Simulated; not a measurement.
# ZnH4, revPBE: a self-consistent calculation at fixed positions

Program: an electronic-structure code (development build), plane waves with its own PAW datasets. The system is an isolated atom, molecule or cluster in a periodic box.

## Input

Lengths are in Å, energies in eV and positions fractional. Keys for the starting density, mixing and convergence are left out.

```yaml
crystal:
  lattice:
    - [10.981795, 0.0, 0.0]
    - [0.0, 10.981795, 0.0]
    - [0.0, 0.0, 10.981795]
  atoms:
    - { symbol: Zn, position: [0.5, 0.5, 0.5], spin: 2.0 }
    - { symbol: H, position: [0.572733402, 0.572733402, 0.572733402], spin: 0.0 }
    - { symbol: H, position: [0.572733402, 0.427266598, 0.427266598], spin: 0.0 }
    - { symbol: H, position: [0.427266598, 0.572733402, 0.427266598], spin: 0.0 }
    - { symbol: H, position: [0.427266598, 0.427266598, 0.572733402], spin: 0.0 }
kpoints:
  mp_grid: { grid: [1, 1, 1], shift: [0.0, 0.0, 0.0] }
magnetization:
  spin_polarized: true
scf:
  occupations: { method: cold, width: 0.0217 }
hamiltonian:
  pseudopotentials: { kind: paw }
  xc: revpbe
basis:
  ecutwfc: 420
```

## Result

- Free energy: -3379.2295 eV per cell, -675.8459 eV per atom (its zero depends on the PAW datasets)
- Energy extrapolated to zero smearing: -3379.2295 eV per cell
- Valence electrons: 16
- k-points at the start of the run: 1 (the crystal's symmetry wasn't imposed)
- Spin: collinear
- Total spin moment of the cell: about 2.0 μB

Electrons near each atom are the smooth valence density's integral over a sphere (radii in Å: Zn 1.40, H 0.66). The spheres may overlap, only waves up to 11 Å⁻¹ are summed, and the values aren't ionic charges. The spin moments are the program's own, from other spheres that don't overlap.

| Atom | Electrons | Spin moment, μB |
|---|---|---|
| Zn 1 | 12.42 | 0.14 |
| H 2 | 0.71 | 0.19 |
| H 3 | 0.71 | 0.19 |
| H 4 | 0.71 | 0.19 |
| H 5 | 0.71 | 0.19 |

Long-wave Fourier components of the smooth valence density, as its integral over the cell times exp(-iG·r), in electrons:

| h k l | d, Å | Re | Im |
|---|---|---|---|
| 0 0 1 | 10.982 | -15.1 | 0.00 |
| 0 1 0 | 10.982 | -15.0 | 0.00 |
| 1 0 0 | 10.982 | -15.1 | 0.00 |
| 0 1 1 | 7.765 | 14.2 | 0.00 |
| 0 1 -1 | 7.765 | 14.2 | 0.00 |
| 1 0 1 | 7.765 | 14.3 | 0.00 |
| 1 0 -1 | 7.765 | 14.3 | 0.00 |
| 1 1 0 | 7.765 | 14.2 | 0.00 |
| 1 -1 0 | 7.765 | 14.2 | 0.00 |
| 1 1 1 | 6.340 | -13.5 | -0.33 |
| 1 1 -1 | 6.340 | -13.5 | 0.33 |
| 1 -1 1 | 6.340 | -13.5 | 0.33 |
| 1 -1 -1 | 6.340 | -13.5 | -0.33 |
| 0 0 2 | 5.491 | 12.7 | 0.00 |

This state isn't known to be the ground state.
